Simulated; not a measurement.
# Cu2O4H2, PBE: a self-consistent calculation at fixed positions

Program: an electronic-structure code (development build), plane waves with its own PAW datasets. The cell is a known structure type with other elements put in, at an estimated volume. It was generated, and needn't be a real material.

## Input

Lengths are in Å, energies in eV and positions fractional. Keys for the starting density, mixing and convergence are left out.

```yaml
crystal:
  lattice:
    - [2.87702698, 0.0, 0.0]
    - [1.43851349, -6.12218555, 0.0]
    - [0.0, 0.0, -3.71032484]
  atoms:
    - { symbol: Cu, position: [0.6834, 0.6332, 0.75], spin: 1.0 }
    - { symbol: Cu, position: [0.3166, 0.3668, 0.25], spin: -1.0 }
    - { symbol: O, position: [0.2901, 0.4198, 0.7687], spin: 0.0 }
    - { symbol: O, position: [0.7099, 0.5802, 0.2687], spin: 0.0 }
    - { symbol: O, position: [0.0818, 0.8364, 0.7656], spin: 0.0 }
    - { symbol: O, position: [0.9182, 0.1636, 0.2656], spin: 0.0 }
    - { symbol: H, position: [0.0202, 0.9596, 0.6196], spin: 0.0 }
    - { symbol: H, position: [0.9798, 0.0404, 0.1196], spin: 0.0 }
kpoints:
  mp_grid: { grid: [6, 3, 5], shift: [0.5, 0.5, 0.0] }
magnetization:
  spin_polarized: true
scf:
  occupations: { method: fermi_dirac, width: 0.0368 }
hamiltonian:
  pseudopotentials: { kind: paw }
  xc: pbe
total_charge: 2
basis:
  ecutwfc: 420
```

## Result

- Free energy: -15561.1169 eV per cell, -1945.1396 eV per atom (its zero depends on the PAW datasets)
- Energy extrapolated to zero smearing: -15561.1117 eV per cell
- Valence electrons: 62
- k-points at the start of the run: 45
- Spin: collinear, with every site's spin moment under 0.01 μB

Electrons near each atom are the smooth valence density's integral over a sphere (radii in Å: Cu 1.40, O 0.95, H 0.66). The spheres may overlap, only waves up to 11 Å⁻¹ are summed, and the values aren't ionic charges.

| Atom | Electrons |
|---|---|
| Cu 1 | 19.59 |
| Cu 2 | 19.59 |
| O 3 | 5.50 |
| O 4 | 5.50 |
| O 5 | 5.69 |
| O 6 | 5.69 |
| H 7 | 1.12 |
| H 8 | 1.12 |

Long-wave Fourier components of the smooth valence density, as its integral over the cell times exp(-iG·r), in electrons:

| h k l | d, Å | Re | Im |
|---|---|---|---|
| 0 1 0 | 6.122 | -25.7 | 0.00 |
| 0 1 1 | 3.173 | -25.2 | 0.08 |
| 0 1 -1 | 3.173 | 25.2 | 0.08 |
| 0 2 0 | 3.061 | -1.55 | 0.00 |
| 1 0 0 | 2.801 | -5.05 | 0.00 |
| 1 1 0 | 2.801 | -5.05 | 0.00 |
| 0 2 1 | 2.361 | 12.5 | 1.09 |
| 0 2 -1 | 2.361 | -12.5 | 1.09 |
| 1 2 0 | 2.352 | 29.6 | 0.00 |
| 1 -1 0 | 2.352 | 29.6 | 0.00 |
| 1 0 1 | 2.235 | -12.4 | -1.04 |
| 1 0 -1 | 2.235 | 12.4 | -1.04 |
| 1 1 1 | 2.235 | 12.4 | 1.04 |
| 1 1 -1 | 2.235 | -12.4 | 1.04 |

This state isn't known to be the ground state.
